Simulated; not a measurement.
# Mg3Bi2, a composed functional: a self-consistent calculation at fixed positions

Program: an electronic-structure code (development build), plane waves with its own PAW datasets. The cell is a known structure type with other elements put in, at an estimated volume. It was generated, and needn't be a real material.

## Input

Lengths are in Å, energies in eV and positions fractional. Keys for the starting density, mixing and convergence are left out.

```yaml
crystal:
  lattice:
    - [2.322695, 4.023021, 0.0]
    - [-2.322695, 4.023021, 0.0]
    - [0.0, 0.0, 7.343433]
  atoms:
    - { symbol: Mg, position: [0.0, 0.0, 0.0] }
    - { symbol: Bi, position: [0.3333, 0.3334, 0.235] }
    - { symbol: Bi, position: [0.6667, 0.6666, 0.765] }
    - { symbol: Mg, position: [0.3333, 0.3334, 0.63] }
    - { symbol: Mg, position: [0.6667, 0.6666, 0.37] }
kpoints:
  mp_grid: { grid: [3, 3, 1], shift: [0, 0, 0] }
magnetization:
  spin_polarized: false
scf:
  occupations: { method: cold, width: 0.0556 }
hamiltonian:
  pseudopotentials: { kind: paw }
  xc: { exchange: pbe, correlation: pbe, exx: { coeff: 0.263 } }
basis:
  ecutwfc: 420
```

## Result

The hybrid ran on the mesh above. Its free energy and density were then corrected to a 5×5×3 mesh, by adding the change that a PBE run showed between the two meshes.

- Free energy: -30568.8061 eV per cell, -6113.7612 eV per atom (its zero depends on the PAW datasets)
- Valence electrons: 60
- k-points at the start of the run: 4
- Spin: not polarised

Electrons near each atom are the smooth valence density's integral over a sphere (radii in Å: Mg 1.40, Bi 1.40). The spheres may overlap, only waves up to 11 Å⁻¹ are summed, and the values aren't ionic charges.

| Atom | Electrons |
|---|---|
| Mg 1 | 8.62 |
| Bi 2 | 13.08 |
| Bi 3 | 13.08 |
| Mg 4 | 8.91 |
| Mg 5 | 8.91 |

Long-wave Fourier components of the smooth valence density, as its integral over the cell times exp(-iG·r), in electrons:

| h k l | d, Å | Re | Im |
|---|---|---|---|
| 0 0 1 | 7.343 | -0.93 | 0.00 |
| 0 1 0 | 4.023 | -10.5 | 0.00 |
| 1 0 0 | 4.023 | -10.5 | 0.00 |
| 1 1 0 | 4.023 | -10.5 | 0.00 |
| 0 0 2 | 3.672 | -12.3 | 0.00 |
| 0 1 1 | 3.528 | 5.18 | 0.00 |
| 0 1 -1 | 3.528 | 18.4 | 0.00 |
| 1 0 1 | 3.528 | 5.17 | 0.00 |
| 1 0 -1 | 3.528 | 18.4 | 0.00 |
| 1 1 1 | 3.528 | 18.4 | 0.00 |
| 1 1 -1 | 3.528 | 5.17 | 0.00 |
| 0 1 2 | 2.712 | 0.06 | 0.00 |
| 0 1 -2 | 2.712 | 27.8 | 0.00 |
| 1 0 2 | 2.712 | 0.04 | 0.00 |

This state isn't known to be the ground state.
